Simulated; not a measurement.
# KCoSe2, a composed functional: a self-consistent calculation at fixed positions

Program: an electronic-structure code (development build), plane waves with its own PAW datasets. The cell is a known structure type with other elements put in, then strained and with its atoms displaced. It was generated, and needn't be a real material.

## Input

Lengths are in Å, energies in eV and positions fractional. Keys for the starting density, mixing and convergence are left out.

```yaml
crystal:
  lattice:
    - [1.849089, 3.215474, -0.007048]
    - [-1.9414, 3.26877, -0.004344]
    - [0.026271, -2.172356, 6.233443]
  atoms:
    - { symbol: K, position: [0.451393, 0.525823, 0.498873] }
    - { symbol: Co, position: [0.011882, 0.025755, 0.977979], spin: 3.0 }
    - { symbol: Se, position: [0.251793, 0.274536, 0.759139] }
    - { symbol: Se, position: [0.780739, 0.721698, 0.215967] }
kpoints:
  mp_grid: { grid: [3, 3, 2], shift: [0, 0, 0] }
magnetization:
  spin_polarized: true
scf:
  occupations: { method: fermi_dirac }
hamiltonian:
  pseudopotentials: { kind: paw }
  xc:
    exchange: pbe
    correlation: pbe
    exx: { coeff: 0.115, omega: 0.196 }
basis:
  ecutwfc: 420
```

## Result

The hybrid ran on the mesh above. Its free energy and density were then corrected to a 6×6×3 mesh, by adding the change that a PBE run showed between the two meshes.

- Free energy: -17602.9213 eV per cell, -4400.7303 eV per atom (its zero depends on the PAW datasets)
- Valence electrons: 58
- k-points at the start of the run: 10
- Spin: collinear, with every site's spin moment under 0.01 μB

Electrons near each atom are the smooth valence density's integral over a sphere (radii in Å: K 1.40, Co 1.39, Se 1.40). The spheres may overlap, only waves up to 11 Å⁻¹ are summed, and the values aren't ionic charges.

| Atom | Electrons |
|---|---|
| K 1 | 8.20 |
| Co 2 | 16.39 |
| Se 3 | 15.14 |
| Se 4 | 15.08 |

Long-wave Fourier components of the smooth valence density, as its integral over the cell times exp(-iG·r), in electrons:

| h k l | d, Å | Re | Im |
|---|---|---|---|
| 0 0 1 | 6.230 | 11.8 | 2.40 |
| 0 1 0 | 3.261 | 3.75 | -1.27 |
| 1 1 -1 | 3.195 | 5.41 | -5.23 |
| 1 0 0 | 3.183 | 9.85 | -2.79 |
| 0 1 -1 | 3.123 | -4.93 | -3.20 |
| 0 0 2 | 3.115 | -3.74 | 0.21 |
| 1 1 0 | 3.059 | -4.52 | -0.27 |
| 1 0 -1 | 3.057 | -3.87 | 2.68 |
| 0 1 1 | 2.702 | 35.6 | 0.75 |
| 1 1 -2 | 2.667 | 33.7 | -10.0 |
| 1 0 1 | 2.654 | 35.9 | 1.63 |
| 0 1 -2 | 2.480 | 4.20 | -3.80 |
| 1 0 -2 | 2.448 | 0.20 | -3.31 |
| 1 1 1 | 2.444 | 3.22 | -1.66 |

This state isn't known to be the ground state.
